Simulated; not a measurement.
# Cd2Sb2Ca, r2SCAN: a self-consistent calculation at fixed positions

Program: an electronic-structure code (development build), plane waves with its own PAW datasets. The cell is strained, with displaced atoms. It was generated, and needn't be a real material.

## Input

Lengths are in Å, energies in eV and positions fractional. Keys for the starting density, mixing and convergence are left out.

```yaml
crystal:
  lattice:
    - [2.440447, 4.142645, -0.05919]
    - [-2.323724, 4.075255, -0.034999]
    - [-0.03953, -0.088863, 7.810972]
  atoms:
    - { symbol: Cd, position: [0.452869, 0.267887, 0.593092] }
    - { symbol: Cd, position: [0.715138, 0.689682, 0.347666] }
    - { symbol: Sb, position: [0.366821, 0.296619, 0.22707] }
    - { symbol: Sb, position: [0.665705, 0.734991, 0.778974] }
    - { symbol: Ca, position: [0.944812, 0.054015, 0.986995] }
kpoints:
  mp_grid: { grid: [4, 5, 3], shift: [0.0, 0.0, 0.5] }
magnetization:
  spin_polarized: false
scf:
  occupations: { method: fermi_dirac }
  lower_state_search: "off"
hamiltonian:
  pseudopotentials: { kind: paw }
  xc: r2scan
basis:
  ecutwfc: 500
```

## Result

- Free energy: -31358.2563 eV per cell, -6271.6513 eV per atom (its zero depends on the PAW datasets)
- Energy extrapolated to zero smearing: -31358.2545 eV per cell
- Valence electrons: 80
- k-points at the start of the run: 31
- Spin: not polarised

Electrons near each atom are the smooth valence density's integral over a sphere (radii in Å: Cd 1.40, Sb 1.40, Ca 1.40). The spheres may overlap, only waves up to 11 Å⁻¹ are summed, and the values aren't ionic charges.

| Atom | Electrons |
|---|---|
| Cd 1 | 18.70 |
| Cd 2 | 18.69 |
| Sb 3 | 13.24 |
| Sb 4 | 13.22 |
| Ca 5 | 8.39 |

Long-wave Fourier components of the smooth valence density, as its integral over the cell times exp(-iG·r), in electrons:

| h k l | d, Å | Re | Im |
|---|---|---|---|
| 0 0 1 | 7.809 | -13.0 | -4.22 |
| 1 0 0 | 4.171 | -25.4 | 14.7 |
| 1 1 0 | 4.107 | -23.9 | 9.72 |
| 0 1 0 | 4.071 | -5.36 | -2.86 |
| 0 0 2 | 3.905 | -13.0 | 2.23 |
| 1 0 -1 | 3.710 | 20.2 | 0.95 |
| 1 1 -1 | 3.669 | 14.0 | -13.5 |
| 1 0 1 | 3.649 | 15.8 | -5.10 |
| 0 1 -1 | 3.614 | 10.0 | -3.37 |
| 0 1 1 | 3.605 | 9.89 | 8.79 |
| 1 1 1 | 3.602 | 12.9 | -0.99 |
| 1 0 -2 | 2.879 | 30.8 | -14.6 |
| 1 1 -2 | 2.862 | -3.78 | 13.5 |
| 1 0 2 | 2.823 | -9.51 | 4.92 |

This state isn't known to be the ground state.
